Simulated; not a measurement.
# TiSi2, a composed functional: a self-consistent calculation at fixed positions

Program: an electronic-structure code (development build), plane waves with its own PAW datasets. The cell matches entry 1009012 of the Crystallography Open Database, at 0.961 times its volume per atom.

## Input

Lengths are in Å, energies in eV and positions fractional. Keys for the starting density, mixing and convergence are left out.

```yaml
crystal:
  lattice:
    - [0.0, 2.35802098, 4.47920369]
    - [2.184833, 0.0, 4.47920369]
    - [2.184833, 2.35802098, 0.0]
  atoms:
    - { symbol: Ti, position: [0.0, 0.0, 0.0], spin: 1.0 }
    - { symbol: Si, position: [0.322, 0.322, 0.678] }
    - { symbol: Si, position: [0.678, 0.678, 0.322] }
kpoints:
  mp_grid: { grid: [4, 4, 4], shift: [0, 0, 0] }
magnetization:
  spin_polarized: true
scf:
  occupations: { method: methfessel_paxton, width: 0.0476 }
hamiltonian:
  pseudopotentials: { kind: paw }
  xc: { exchange: pbesol, correlation: pbesol, exx: { coeff: 0.079 } }
basis:
  ecutwfc: 420
```

## Result

The hybrid ran on the mesh above. Its free energy and density were then corrected to a 6×6×6 mesh, by adding the change that a PBEsol run showed between the two meshes.

- Free energy: -3723.1221 eV per cell, -1241.0407 eV per atom (its zero depends on the PAW datasets)
- Valence electrons: 20
- k-points at the start of the run: 18
- Spin: collinear
- Total spin moment of the cell: about 0.0 μB

Electrons near each atom are the smooth valence density's integral over a sphere (radii in Å: Ti 1.40, Si 1.40). The spheres may overlap, only waves up to 11 Å⁻¹ are summed, and the values aren't ionic charges. The spin moments are the program's own, from other spheres that don't overlap.

| Atom | Electrons | Spin moment, μB |
|---|---|---|
| Ti 1 | 10.92 | 0.04 |
| Si 2 | 3.41 | 0.01 |
| Si 3 | 3.41 | 0.01 |

Long-wave Fourier components of the smooth valence density, as its integral over the cell times exp(-iG·r), in electrons:

| h k l | d, Å | Re | Im |
|---|---|---|---|
| 1 1 0 | 4.479 | 6.56 | 0.00 |
| 0 0 1 | 3.018 | 6.38 | 0.00 |
| 0 1 0 | 3.018 | 6.38 | 0.00 |
| 1 0 0 | 3.018 | 6.38 | 0.00 |
| 1 1 1 | 3.018 | 6.38 | 0.00 |
| 1 0 1 | 2.358 | 6.48 | 0.00 |
| 2 2 0 | 2.240 | 5.29 | 0.00 |
| 1 1 -1 | 2.185 | 5.61 | 0.00 |
| 1 2 0 | 2.185 | 5.61 | 0.00 |
| 2 1 0 | 2.185 | 5.61 | 0.00 |
| 2 2 1 | 2.185 | 5.61 | 0.00 |
| 0 1 1 | 2.185 | 5.58 | 0.00 |
| 2 1 1 | 2.087 | 4.86 | 0.00 |
| 0 1 -1 | 2.087 | 4.86 | 0.00 |

This state isn't known to be the ground state.
